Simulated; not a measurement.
# NaLi5Sn4, r2SCAN: a self-consistent calculation at fixed positions

Program: an electronic-structure code (development build), plane waves with its own PAW datasets. The cell is strained, with displaced atoms. It was generated, and needn't be a real material.

## Input

Lengths are in Å, energies in eV and positions fractional. Keys for the starting density, mixing and convergence are left out.

```yaml
crystal:
  lattice:
    - [4.727138, -0.017822, -0.046525]
    - [-2.379003, 4.244475, 0.048124]
    - [-2.473156, 1.485211, 10.857225]
  atoms:
    - { symbol: Na, position: [0.508169, 0.483064, 0.493645] }
    - { symbol: Li, position: [0.576407, 0.374329, 0.784049] }
    - { symbol: Li, position: [0.916979, 0.052173, 0.819806] }
    - { symbol: Sn, position: [0.749049, 0.233791, 0.283101] }
    - { symbol: Sn, position: [0.641657, 0.276546, 0.042273] }
    - { symbol: Li, position: [0.858469, 0.113442, 0.589685] }
    - { symbol: Sn, position: [0.284286, 0.804778, 0.651475] }
    - { symbol: Li, position: [0.06279, 0.881384, 0.181989] }
    - { symbol: Sn, position: [0.318428, 0.674967, 0.943192] }
    - { symbol: Li, position: [0.197477, 0.907118, 0.405135] }
kpoints:
  mp_grid: { grid: [5, 4, 2], shift: [0.5, 0.0, 0.0] }
magnetization:
  spin_polarized: false
scf:
  occupations: { method: gaussian, width: 0.0455 }
  lower_state_search: "off"
hamiltonian:
  pseudopotentials: { kind: paw }
  xc: r2scan
basis:
  ecutwfc: 500
```

## Result

- Free energy: -26670.5628 eV per cell, -2667.0563 eV per atom (its zero depends on the PAW datasets)
- Energy extrapolated to zero smearing: -26670.5615 eV per cell
- Valence electrons: 80
- k-points at the start of the run: 22
- Spin: not polarised

Electrons near each atom are the smooth valence density's integral over a sphere (radii in Å: Na 1.40, Li 1.40, Sn 1.40). The spheres may overlap, only waves up to 11 Å⁻¹ are summed, and the values aren't ionic charges.

| Atom | Electrons |
|---|---|
| Na 1 | 8.29 |
| Li 2 | 2.60 |
| Li 3 | 2.55 |
| Sn 4 | 12.32 |
| Sn 5 | 12.35 |
| Li 6 | 2.72 |
| Sn 7 | 12.34 |
| Li 8 | 2.57 |
| Sn 9 | 12.23 |
| Li 10 | 2.69 |

Long-wave Fourier components of the smooth valence density, as its integral over the cell times exp(-iG·r), in electrons:

| h k l | d, Å | Re | Im |
|---|---|---|---|
| 0 0 1 | 10.824 | 4.33 | 1.27 |
| 0 0 2 | 5.412 | 8.60 | -2.91 |
| 0 1 0 | 4.193 | -3.62 | -3.26 |
| 1 -1 -1 | 4.119 | -3.75 | -1.11 |
| 0 1 1 | 4.110 | -21.4 | -4.01 |
| 1 0 0 | 4.076 | -16.3 | 0.11 |
| 1 0 -1 | 3.999 | -20.4 | 5.70 |
| 1 -1 0 | 3.990 | -23.3 | -3.44 |
| 0 1 -1 | 3.737 | 15.4 | -3.27 |
| 1 -1 -2 | 3.723 | 14.8 | -5.22 |
| 1 0 1 | 3.654 | 15.7 | -0.03 |
| 0 0 3 | 3.608 | 14.5 | 9.74 |
| 0 1 2 | 3.567 | -11.1 | -1.32 |
| 1 0 -2 | 3.494 | -12.3 | -6.63 |

This state isn't known to be the ground state.
